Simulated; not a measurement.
# Pb4Cl4Ba2, BLYP with spin-orbit coupling: a self-consistent calculation at fixed positions

Program: an electronic-structure code (development build), plane waves with its own PAW datasets. The cell is a known structure type with other elements put in, at an estimated volume. It was generated, and needn't be a real material.

## Input

Lengths are in Å, energies in eV and positions fractional. Keys for the starting density, mixing and convergence are left out.

```yaml
crystal:
  lattice:
    - [5.260813, 0.0, 0.0]
    - [0.0, 5.260813, 0.0]
    - [0.0, 0.0, 12.74169]
  atoms:
    - { symbol: Pb, position: [0.0, 0.5, 0.867] }
    - { symbol: Pb, position: [0.5, 0.0, 0.133] }
    - { symbol: Cl, position: [0.0, 0.0, 0.0] }
    - { symbol: Cl, position: [0.5, 0.5, 0.0] }
    - { symbol: Cl, position: [0.0, 0.5, 0.631] }
    - { symbol: Cl, position: [0.5, 0.0, 0.369] }
    - { symbol: Ba, position: [0.0, 0.5, 0.253] }
    - { symbol: Ba, position: [0.5, 0.0, 0.747] }
    - { symbol: Pb, position: [0.0, 0.0, 0.5] }
    - { symbol: Pb, position: [0.5, 0.5, 0.5] }
kpoints:
  mp_grid: { grid: [4, 4, 2], shift: [0.5, 0.5, 0.5] }
magnetization:
  noncollinear: true
  spin_orbit: true
scf:
  occupations: { method: gaussian, width: 0.0495 }
hamiltonian:
  pseudopotentials: { kind: paw_fr }
  xc: blyp
total_charge: 2
basis:
  ecutwfc: 420
```

## Result

- Free energy: -64201.7400 eV per cell, -6420.1740 eV per atom (its zero depends on the PAW datasets)
- Energy extrapolated to zero smearing: -64201.7330 eV per cell
- Valence electrons: 102
- k-points at the start of the run: 3
- Spin: spinor wavefunctions, with every site's spin moment under 0.01 μB

Electrons near each atom are the smooth valence density's integral over a sphere (radii in Å: Pb 1.40, Cl 1.28, Ba 1.40). The spheres may overlap, only waves up to 11 Å⁻¹ are summed, and the values aren't ionic charges.

| Atom | Electrons |
|---|---|
| Pb 1 | 11.86 |
| Pb 2 | 11.86 |
| Cl 3 | 6.09 |
| Cl 4 | 6.09 |
| Cl 5 | 6.13 |
| Cl 6 | 6.13 |
| Ba 7 | 7.21 |
| Ba 8 | 7.21 |
| Pb 9 | 11.92 |
| Pb 10 | 11.92 |

Long-wave Fourier components of the smooth valence density, as its integral over the cell times exp(-iG·r), in electrons:

| h k l | d, Å | Re | Im |
|---|---|---|---|
| 0 0 1 | 12.742 | -4.85 | 0.00 |
| 0 0 2 | 6.371 | 18.2 | 0.00 |
| 0 1 1 | 4.863 | 0.00 | -11.6 |
| 0 1 -1 | 4.863 | 0.00 | 11.6 |
| 1 0 1 | 4.863 | 0.00 | 11.6 |
| 1 0 -1 | 4.863 | 0.00 | -11.6 |
| 0 0 3 | 4.247 | -17.2 | 0.00 |
| 0 1 2 | 4.056 | 0.00 | -9.81 |
| 0 1 -2 | 4.056 | 0.00 | 9.81 |
| 1 0 2 | 4.056 | 0.00 | 9.81 |
| 1 0 -2 | 4.056 | 0.00 | -9.81 |
| 1 1 0 | 3.720 | -9.25 | 0.00 |
| 1 -1 0 | 3.720 | -9.25 | 0.00 |
| 1 1 1 | 3.571 | -14.4 | 0.00 |

This state isn't known to be the ground state.
